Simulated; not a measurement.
# O8Ni2BaTe2, PBE: a self-consistent calculation at fixed positions

Program: an electronic-structure code (development build), plane waves with its own PAW datasets. The cell is a known structure type with other elements put in, then strained and with its atoms displaced. It was generated, and needn't be a real material.

## Input

Lengths are in Å, energies in eV and positions fractional. Keys for the starting density, mixing and convergence are left out.

```yaml
crystal:
  lattice:
    - [2.589723, 4.535589, 0.078784]
    - [-2.599615, 4.5413, -0.08233]
    - [0.263687, -3.028939, 8.412973]
  atoms:
    - { symbol: O, position: [0.572696, 0.227853, 0.650898] }
    - { symbol: O, position: [0.845981, 0.572037, 0.652692] }
    - { symbol: O, position: [0.254849, 0.805463, 0.65046] }
    - { symbol: O, position: [0.458377, 0.760773, 0.340053] }
    - { symbol: O, position: [0.146301, 0.461011, 0.352227] }
    - { symbol: O, position: [0.767536, 0.141677, 0.346928] }
    - { symbol: Ni, position: [0.173224, 0.177774, 0.516071] }
    - { symbol: Ni, position: [0.839063, 0.812601, 0.492326] }
    - { symbol: Ba, position: [0.993969, 0.960142, 0.989635] }
    - { symbol: Te, position: [0.610553, 0.518684, 0.704041] }
    - { symbol: Te, position: [0.415437, 0.444347, 0.287513] }
    - { symbol: O, position: [0.637173, 0.64103, 0.93119] }
    - { symbol: O, position: [0.379573, 0.376409, 0.073939] }
kpoints:
  mp_grid: { grid: [4, 4, 2], shift: [0.5, 0.0, 0.5] }
magnetization:
  spin_polarized: false
scf:
  occupations: { method: fermi_dirac }
  lower_state_search: "off"
hamiltonian:
  pseudopotentials: { kind: paw }
  xc: pbe
basis:
  ecutwfc: 420
```

## Result

- Free energy: -36111.7817 eV per cell, -2777.8294 eV per atom (its zero depends on the PAW datasets)
- Energy extrapolated to zero smearing: -36111.5816 eV per cell
- Valence electrons: 126
- k-points at the start of the run: 16
- Spin: not polarised

Electrons near each atom are the smooth valence density's integral over a sphere (radii in Å: O 0.95, Ni 1.38, Ba 1.40, Te 1.40). The spheres may overlap, only waves up to 11 Å⁻¹ are summed, and the values aren't ionic charges.

| Atom | Electrons |
|---|---|
| O 1 | 6.15 |
| O 2 | 6.05 |
| O 3 | 5.80 |
| O 4 | 5.89 |
| O 5 | 6.01 |
| O 6 | 5.73 |
| Ni 7 | 17.18 |
| Ni 8 | 17.38 |
| Ba 9 | 7.26 |
| Te 10 | 17.43 |
| Te 11 | 16.78 |
| O 12 | 5.64 |
| O 13 | 5.74 |

Long-wave Fourier components of the smooth valence density, as its integral over the cell times exp(-iG·r), in electrons:

| h k l | d, Å | Re | Im |
|---|---|---|---|
| 0 0 1 | 8.400 | -43.0 | 0.92 |
| 1 0 0 | 4.468 | -8.80 | 2.67 |
| 1 1 -1 | 4.467 | -6.69 | 0.41 |
| 0 1 0 | 4.393 | -15.3 | 1.54 |
| 0 1 -1 | 4.316 | 2.45 | 1.17 |
| 1 1 0 | 4.269 | 5.04 | 3.68 |
| 0 0 2 | 4.200 | 11.9 | -2.32 |
| 1 0 -1 | 4.165 | 5.13 | -1.92 |
| 1 0 1 | 3.756 | -24.7 | 1.70 |
| 1 1 -2 | 3.684 | -22.1 | 1.76 |
| 0 1 1 | 3.574 | -13.9 | 0.61 |
| 0 1 -2 | 3.453 | 34.9 | 1.06 |
| 1 1 1 | 3.371 | 35.4 | 0.35 |
| 1 0 -2 | 3.269 | 31.0 | -2.58 |

This state isn't known to be the ground state.
